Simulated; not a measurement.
# F6KAgCs2, a composed functional: a self-consistent calculation at fixed positions

Program: an electronic-structure code (development build), plane waves with its own PAW datasets. The cell is strained, with displaced atoms. It was generated, and needn't be a real material.

## Input

Lengths are in Å, energies in eV and positions fractional. Keys for the starting density, mixing and convergence are left out.

```yaml
crystal:
  lattice:
    - [-0.003685, 4.786353, 4.825167]
    - [4.541993, 0.153356, 4.668127]
    - [4.430439, 4.517759, 0.264909]
  atoms:
    - { symbol: F, position: [0.761221, 0.239506, 0.193386] }
    - { symbol: F, position: [0.228397, 0.7083, 0.282094] }
    - { symbol: F, position: [0.26564, 0.787663, 0.720543] }
    - { symbol: F, position: [0.793484, 0.202896, 0.790437] }
    - { symbol: F, position: [0.228669, 0.24287, 0.758235] }
    - { symbol: F, position: [0.78397, 0.800412, 0.212354] }
    - { symbol: K, position: [0.504211, 0.508117, 0.469971] }
    - { symbol: Ag, position: [0.001996, 0.989943, 0.988367] }
    - { symbol: Cs, position: [0.191601, 0.342235, 0.220992] }
    - { symbol: Cs, position: [0.729251, 0.734243, 0.776077] }
kpoints:
  mp_grid: { grid: [2, 2, 2], shift: [0, 0, 0] }
magnetization:
  spin_polarized: false
scf:
  occupations: { method: fermi_dirac }
hamiltonian:
  pseudopotentials: { kind: paw }
  xc: { exchange: pbe, correlation: pbe, exx: { coeff: 0.136 } }
basis:
  ecutwfc: 420
```

## Result

The hybrid ran on the mesh above. Its free energy and density were then corrected to a 4×4×4 mesh, by adding the change that a PBE run showed between the two meshes.

- Free energy: -25327.8734 eV per cell, -2532.7873 eV per atom (its zero depends on the PAW datasets)
- Valence electrons: 88
- k-points at the start of the run: 8
- Spin: not polarised

Electrons near each atom are the smooth valence density's integral over a sphere (radii in Å: F 0.96, K 1.40, Ag 1.40, Cs 1.40). The spheres may overlap, only waves up to 11 Å⁻¹ are summed, and the values aren't ionic charges.

| Atom | Electrons |
|---|---|
| F 1 | 6.72 |
| F 2 | 6.69 |
| F 3 | 6.70 |
| F 4 | 6.73 |
| F 5 | 6.65 |
| F 6 | 6.73 |
| K 7 | 8.01 |
| Ag 8 | 18.48 |
| Cs 9 | 6.72 |
| Cs 10 | 6.70 |

Long-wave Fourier components of the smooth valence density, as the integral over the cell of the density times exp(-iG·r), in electrons:

| h k l | d, Å | Re | Im |
|---|---|---|---|
| 1 0 0 | 5.421 | 15.2 | -0.07 |
| 1 1 1 | 5.414 | 18.4 | 1.14 |
| 0 1 0 | 5.186 | 9.57 | 1.89 |
| 0 0 1 | 5.016 | 14.2 | 0.24 |
| 1 1 0 | 4.598 | 24.6 | 2.75 |
| 1 0 1 | 4.560 | 25.5 | 6.07 |
| 0 1 1 | 4.486 | 24.7 | 3.18 |
| 2 1 1 | 3.398 | 16.1 | 6.33 |
| 1 2 1 | 3.253 | 14.5 | 6.40 |
| 1 -1 0 | 3.242 | 13.3 | 6.94 |
| 1 0 -1 | 3.171 | 14.2 | 6.48 |
| 1 1 2 | 3.155 | 14.8 | 3.11 |
| 0 1 -1 | 3.098 | 13.6 | -9.71 |
| 2 2 1 | 2.850 | 8.45 | 3.87 |

This state isn't known to be the ground state.
